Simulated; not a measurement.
# PdCoO2, PBE with spin-orbit coupling: a self-consistent calculation at fixed positions

Program: an electronic-structure code (development build), plane waves with its own PAW datasets. The cell is strained, with displaced atoms. It was generated, and needn't be a real material.

## Input

Lengths are in Å, energies in eV and positions fractional. Keys for the starting density, mixing and convergence are left out.

```yaml
crystal:
  lattice:
    - [1.471284, 2.544585, -0.017336]
    - [-1.359838, 2.480242, -0.019406]
    - [-0.032812, -1.719381, 5.878239]
  atoms:
    - { symbol: Pd, position: [0.988376, 0.00705, 0.016909], spin: 1, spin_axis: [-0.00536, -0.28073, 0.95977] }
    - { symbol: Co, position: [0.506388, 0.487915, 0.491437], spin: 3, spin_axis: [-0.00536, -0.28073, 0.95977] }
    - { symbol: O, position: [0.183154, 0.068174, 0.332726] }
    - { symbol: O, position: [0.795746, 0.98433, 0.665323] }
kpoints:
  mp_grid: { grid: [7, 7, 3], shift: [0.0, 0.5, 0.0] }
magnetization:
  noncollinear: true
  spin_orbit: true
scf:
  occupations: { method: cold, width: 0.1565 }
hamiltonian:
  pseudopotentials: { kind: paw_fr }
  xc: pbe
basis:
  ecutwfc: 420
```

## Result

- Free energy: -13233.6179 eV per cell, -3308.4045 eV per atom (its zero depends on the PAW datasets)
- Energy extrapolated to zero smearing: -13233.6236 eV per cell
- Valence electrons: 47
- k-points at the start of the run: 147
- Spin: spinor wavefunctions, with every site's spin moment under 0.01 μB

Electrons near each atom are the smooth valence density's integral over a sphere (radii in Å: Pd 1.40, Co 1.39, O 0.95). The spheres may overlap, only waves up to 11 Å⁻¹ are summed, and the values aren't ionic charges.

| Atom | Electrons |
|---|---|
| Pd 1 | 17.53 |
| Co 2 | 18.23 |
| O 3 | 5.82 |
| O 4 | 5.73 |

Long-wave Fourier components of the smooth valence density, as its integral over the cell times exp(-iG·r), in electrons:

| h k l | d, Å | Re | Im |
|---|---|---|---|
| 0 0 1 | 5.865 | -5.20 | -2.52 |
| 0 0 2 | 2.933 | 19.2 | -1.17 |
| 1 1 -1 | 2.490 | 4.55 | 0.86 |
| 1 0 0 | 2.486 | 1.08 | 1.32 |
| 1 0 -1 | 2.420 | 25.0 | 0.93 |
| 1 1 0 | 2.405 | 21.0 | 0.59 |
| 0 1 0 | 2.393 | 5.33 | -2.42 |
| 0 1 -1 | 2.337 | 18.0 | 1.11 |
| 1 1 -2 | 2.194 | 12.4 | 1.95 |
| 1 0 1 | 2.177 | 12.1 | -0.62 |
| 0 1 1 | 2.111 | 13.3 | 0.83 |
| 1 0 -2 | 2.051 | -8.41 | 3.30 |
| 1 1 1 | 2.029 | -7.58 | -0.96 |
| 0 1 -2 | 2.002 | -6.40 | 2.31 |

This state isn't known to be the ground state.
